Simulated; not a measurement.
# O8SLi2K2, PBE: a self-consistent calculation at fixed positions

Program: an electronic-structure code (development build), plane waves with its own PAW datasets. The cell is a crystal's, with a point defect. It was generated, and needn't be a real material.

## Input

Lengths are in Å, energies in eV and positions fractional. Keys for the starting density, mixing and convergence are left out.

```yaml
crystal:
  lattice:
    - [5.223536, -0.129724, -0.047246]
    - [-2.724112, 4.37941, 0.030165]
    - [-0.07933, 0.012684, 8.448074]
  atoms:
    - { symbol: O, position: [0.621363, 0.976192, 0.947526] }
    - { symbol: O, position: [0.659745, 0.589719, 0.446949] }
    - { symbol: O, position: [0.052625, 0.652286, 0.955184] }
    - { symbol: O, position: [0.421671, 0.069972, 0.457071] }
    - { symbol: O, position: [0.328954, 0.414858, 0.957889] }
    - { symbol: O, position: [0.939457, 0.354525, 0.45932] }
    - { symbol: S, position: [0.674813, 0.33261, 0.39878] }
    - { symbol: Li, position: [0.351, 0.669222, 0.515613] }
    - { symbol: Li, position: [0.669038, 0.348217, 0.008335] }
    - { symbol: K, position: [0.992593, 0.996121, 0.202247] }
    - { symbol: K, position: [0.015577, 0.013476, 0.690599] }
    - { symbol: O, position: [0.340576, 0.679036, 0.726263] }
    - { symbol: O, position: [0.660805, 0.314253, 0.233005] }
kpoints:
  mp_grid: { grid: [4, 4, 2], shift: [0.0, 0.0, 0.5] }
magnetization:
  spin_polarized: false
scf:
  occupations: { method: fermi_dirac }
  lower_state_search: "off"
hamiltonian:
  pseudopotentials: { kind: paw }
  xc: pbe
basis:
  ecutwfc: 420
```

## Result

- Free energy: -8915.3088 eV per cell, -685.7930 eV per atom (its zero depends on the PAW datasets)
- Energy extrapolated to zero smearing: -8914.9977 eV per cell
- Valence electrons: 78
- k-points at the start of the run: 16
- Spin: not polarised

Electrons near each atom are the smooth valence density's integral over a sphere (radii in Å: O 0.95, S 1.32, Li 1.40, K 1.40). The spheres may overlap, only waves up to 11 Å⁻¹ are summed, and the values aren't ionic charges.

| Atom | Electrons |
|---|---|
| O 1 | 5.21 |
| O 2 | 6.04 |
| O 3 | 5.23 |
| O 4 | 6.16 |
| O 5 | 5.20 |
| O 6 | 6.08 |
| S 7 | 11.87 |
| Li 8 | 3.96 |
| Li 9 | 3.99 |
| K 10 | 7.84 |
| K 11 | 7.83 |
| O 12 | 5.25 |
| O 13 | 6.08 |

Long-wave Fourier components of the smooth valence density, as its integral over the cell times exp(-iG·r), in electrons:

| h k l | d, Å | Re | Im |
|---|---|---|---|
| 0 0 1 | 8.447 | -5.06 | -3.09 |
| 1 -1 0 | 4.568 | -2.41 | -3.14 |
| 1 0 0 | 4.367 | -0.49 | 4.47 |
| 0 1 0 | 4.310 | -0.67 | -4.82 |
| 0 0 2 | 4.223 | 11.4 | 9.09 |
| 1 -1 -1 | 4.047 | 13.8 | 3.73 |
| 1 -1 1 | 3.989 | -11.3 | 4.92 |
| 1 0 -1 | 3.902 | -10.7 | -4.62 |
| 1 0 1 | 3.857 | 15.2 | -2.30 |
| 0 1 1 | 3.843 | -10.6 | 4.58 |
| 0 1 -1 | 3.836 | 13.0 | 2.01 |
| 1 -1 -2 | 3.128 | -12.4 | 7.95 |
| 1 -1 2 | 3.075 | -7.16 | -9.25 |
| 1 0 -2 | 3.058 | -4.25 | 9.30 |

This state isn't known to be the ground state.
